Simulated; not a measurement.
# Be2Pt2, r2SCAN: a self-consistent calculation at fixed positions

Program: an electronic-structure code (development build), plane waves with its own PAW datasets. The cell is a known structure type with other elements put in, at an estimated volume. It was generated, and needn't be a real material.

## Input

Lengths are in Å, energies in eV and positions fractional. Keys for the starting density, mixing and convergence are left out.

```yaml
crystal:
  lattice:
    - [3.071391, 0.0, 0.0]
    - [-1.535696, 2.659904, 0.0]
    - [0.0, 0.0, 4.987689]
  atoms:
    - { symbol: Be, position: [0.33333, 0.66667, 0.0] }
    - { symbol: Be, position: [0.66666, 0.33333, 0.5] }
    - { symbol: Pt, position: [0.33333, 0.66667, 0.3775] }
    - { symbol: Pt, position: [0.66666, 0.33333, 0.8775] }
kpoints:
  mp_grid: { grid: [7, 7, 4], shift: [0.0, 0.0, 0.0] }
magnetization:
  spin_polarized: false
scf:
  occupations: { method: fermi_dirac }
  lower_state_search: "off"
hamiltonian:
  pseudopotentials: { kind: paw }
  xc: r2scan
basis:
  ecutwfc: 500
```

## Result

- Free energy: -25254.6788 eV per cell, -6313.6697 eV per atom (its zero depends on the PAW datasets)
- Energy extrapolated to zero smearing: -25254.6706 eV per cell
- Valence electrons: 40
- k-points at the start of the run: 24
- Spin: not polarised

Electrons near each atom are the smooth valence density's integral over a sphere (radii in Å: Be 1.31, Pt 1.40). The spheres may overlap, only waves up to 11 Å⁻¹ are summed, and the values aren't ionic charges.

| Atom | Electrons |
|---|---|
| Be 1 | 5.93 |
| Be 2 | 5.93 |
| Pt 3 | 17.86 |
| Pt 4 | 17.86 |

Long-wave Fourier components of the smooth valence density, as its integral over the cell times exp(-iG·r), in electrons:

| h k l | d, Å | Re | Im |
|---|---|---|---|
| 0 1 0 | 2.660 | -10.2 | 0.00 |
| 1 0 0 | 2.660 | -10.2 | 0.00 |
| 1 -1 0 | 2.660 | -10.2 | 0.00 |
| 0 0 2 | 2.494 | 1.48 | 17.9 |
| 0 1 1 | 2.347 | 9.98 | -9.66 |
| 0 1 -1 | 2.347 | -9.98 | -9.66 |
| 1 0 1 | 2.347 | -9.98 | 9.66 |
| 1 0 -1 | 2.347 | 9.98 | 9.66 |
| 1 -1 1 | 2.347 | 9.98 | -9.66 |
| 1 -1 -1 | 2.347 | -9.98 | -9.66 |
| 0 1 2 | 1.819 | -0.18 | -5.39 |
| 0 1 -2 | 1.819 | -0.18 | 5.39 |
| 1 0 2 | 1.819 | -0.18 | -5.39 |
| 1 0 -2 | 1.819 | -0.18 | 5.39 |

This state isn't known to be the ground state.
